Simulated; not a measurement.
# O8Cd4Sn2, r2SCAN: a self-consistent calculation at fixed positions

Program: an electronic-structure code (development build), plane waves with its own PAW datasets. The cell is a slab in vacuum. It was generated, and needn't be a real material.

## Input

Lengths are in Å, energies in eV and positions fractional. Keys for the starting density, mixing and convergence are left out.

```yaml
crystal:
  lattice:
    - [9.883924, 0.0, 0.0]
    - [0.038302, -5.553255, 0.0]
    - [0.0, 0.0, 10.978122]
  atoms:
    - { symbol: O, position: [0.281672, 0.38815, 0.225777] }
    - { symbol: O, position: [0.675668, 0.650168, 0.217294] }
    - { symbol: O, position: [0.191752, 0.841488, 0.224172] }
    - { symbol: O, position: [0.82001, 0.154149, 0.225668] }
    - { symbol: Cd, position: [0.310549, 0.062401, 0.066698] }
    - { symbol: Cd, position: [0.693912, 0.964942, 0.086401] }
    - { symbol: Cd, position: [0.177454, 0.594666, 0.076169] }
    - { symbol: Cd, position: [0.817044, 0.434059, 0.074811] }
    - { symbol: Sn, position: [0.032051, 0.991684, 0.221164] }
    - { symbol: Sn, position: [0.499412, 0.518566, 0.225764] }
    - { symbol: O, position: [0.068611, 0.230979, 0.072445] }
    - { symbol: O, position: [0.941109, 0.826132, 0.061036] }
    - { symbol: O, position: [0.461662, 0.688115, 0.073638] }
    - { symbol: O, position: [0.549212, 0.277648, 0.061261] }
kpoints:
  mp_grid: { grid: [2, 3, 1], shift: [0.0, 0.0, 0.0] }
magnetization:
  spin_polarized: false
scf:
  occupations: { method: fermi_dirac }
  lower_state_search: "off"
hamiltonian:
  pseudopotentials: { kind: paw }
  xc: r2scan
basis:
  ecutwfc: 500
```

## Result

- Free energy: -49683.8231 eV per cell, -3548.8445 eV per atom (its zero depends on the PAW datasets)
- Energy extrapolated to zero smearing: -49683.7844 eV per cell
- Valence electrons: 156
- k-points at the start of the run: 4
- Spin: not polarised

Electrons near each atom are the smooth valence density's integral over a sphere (radii in Å: O 0.95, Cd 1.40, Sn 1.40). The spheres may overlap, only waves up to 11 Å⁻¹ are summed, and the values aren't ionic charges.

| Atom | Electrons |
|---|---|
| O 1 | 5.46 |
| O 2 | 5.65 |
| O 3 | 5.76 |
| O 4 | 5.49 |
| Cd 5 | 18.43 |
| Cd 6 | 18.60 |
| Cd 7 | 18.66 |
| Cd 8 | 18.46 |
| Sn 9 | 12.62 |
| Sn 10 | 12.50 |
| O 11 | 5.54 |
| O 12 | 5.49 |
| O 13 | 5.56 |
| O 14 | 5.47 |

Long-wave Fourier components of the smooth valence density, as its integral over the cell times exp(-iG·r), in electrons:

| h k l | d, Å | Re | Im |
|---|---|---|---|
| 0 0 1 | 10.978 | 98.3 | -94.5 |
| 1 0 0 | 9.884 | 2.54 | -2.74 |
| 1 0 1 | 7.345 | 0.66 | -2.00 |
| 1 0 -1 | 7.345 | 3.52 | 0.63 |
| 0 1 0 | 5.553 | 1.55 | 1.87 |
| 0 0 2 | 5.489 | 12.3 | -88.1 |
| 0 1 1 | 4.955 | 5.33 | -0.51 |
| 0 1 -1 | 4.955 | -0.53 | -0.44 |
| 2 0 0 | 4.942 | -24.6 | -7.00 |
| 1 1 0 | 4.856 | 13.1 | -0.48 |
| 1 -1 0 | 4.827 | 3.02 | -0.47 |
| 1 0 2 | 4.799 | 2.29 | -1.45 |
| 1 0 -2 | 4.799 | -0.61 | 2.43 |
| 2 0 1 | 4.506 | -30.8 | 8.54 |

This state isn't known to be the ground state.
